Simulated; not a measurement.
# Cd2Se8PdRb2, PBE: a self-consistent calculation at fixed positions

Program: an electronic-structure code (development build), plane waves with its own PAW datasets. The cell is a known structure type with other elements put in, then strained and with its atoms displaced. It was generated, and needn't be a real material.

## Input

Lengths are in Å, energies in eV and positions fractional. Keys for the starting density, mixing and convergence are left out.

```yaml
crystal:
  lattice:
    - [5.779154, 3.524445, -0.00573]
    - [5.71576, -3.418012, -0.039883]
    - [3.40755, -0.015087, -9.224138]
  atoms:
    - { symbol: Cd, position: [0.104232, 0.151869, 0.589715] }
    - { symbol: Cd, position: [0.877328, 0.812011, 0.406212] }
    - { symbol: Se, position: [0.944432, 0.913439, 0.689944] }
    - { symbol: Se, position: [0.119372, 0.074924, 0.29031] }
    - { symbol: Se, position: [0.851108, 0.394292, 0.855318] }
    - { symbol: Se, position: [0.66787, 0.112399, 0.138172] }
    - { symbol: Se, position: [0.110273, 0.630958, 0.148093] }
    - { symbol: Se, position: [0.333522, 0.940926, 0.878739] }
    - { symbol: Pd, position: [0.996334, 0.012393, 0.018741] }
    - { symbol: Rb, position: [0.3257, 0.414726, 0.840436] }
    - { symbol: Rb, position: [0.636757, 0.583278, 0.188532] }
    - { symbol: Se, position: [0.336511, 0.342939, 0.487292] }
    - { symbol: Se, position: [0.640606, 0.671613, 0.509011] }
kpoints:
  mp_grid: { grid: [3, 3, 2], shift: [0.5, 0.5, 0.5] }
magnetization:
  spin_polarized: false
scf:
  occupations: { method: fermi_dirac }
  lower_state_search: "off"
hamiltonian:
  pseudopotentials: { kind: paw }
  xc: pbe
basis:
  ecutwfc: 420
```

## Result

- Free energy: -73766.0282 eV per cell, -5674.3099 eV per atom (its zero depends on the PAW datasets)
- Energy extrapolated to zero smearing: -73765.7310 eV per cell
- Valence electrons: 204
- k-points at the start of the run: 9
- Spin: not polarised

Electrons near each atom are the smooth valence density's integral over a sphere (radii in Å: Cd 1.40, Se 1.40, Pd 1.40, Rb 1.40). The spheres may overlap, only waves up to 11 Å⁻¹ are summed, and the values aren't ionic charges.

| Atom | Electrons |
|---|---|
| Cd 1 | 19.14 |
| Cd 2 | 19.07 |
| Se 3 | 15.11 |
| Se 4 | 14.71 |
| Se 5 | 14.82 |
| Se 6 | 15.26 |
| Se 7 | 14.95 |
| Se 8 | 15.04 |
| Pd 9 | 17.98 |
| Rb 10 | 7.50 |
| Rb 11 | 7.49 |
| Se 12 | 14.94 |
| Se 13 | 15.26 |

Long-wave Fourier components of the smooth valence density, as its integral over the cell times exp(-iG·r), in electrons:

| h k l | d, Å | Re | Im |
|---|---|---|---|
| 0 0 1 | 9.210 | -8.10 | -5.30 |
| 1 0 0 | 5.890 | 47.4 | -2.62 |
| 0 1 0 | 5.779 | 34.0 | -0.16 |
| 1 1 1 | 5.575 | 56.0 | 0.81 |
| 1 0 1 | 5.434 | 9.35 | 1.20 |
| 0 1 1 | 5.396 | 19.1 | -6.67 |
| 1 1 0 | 5.383 | 11.6 | -4.63 |
| 0 0 2 | 4.605 | 17.0 | -3.54 |
| 1 0 -1 | 4.595 | -6.83 | -0.39 |
| 0 1 -1 | 4.513 | -5.06 | -5.56 |
| 1 1 2 | 4.327 | 12.1 | -17.2 |
| 1 1 -1 | 4.068 | 0.00 | -1.37 |
| 0 1 2 | 4.005 | -8.32 | -8.51 |
| 1 0 2 | 4.001 | -5.40 | -9.53 |

This state isn't known to be the ground state.
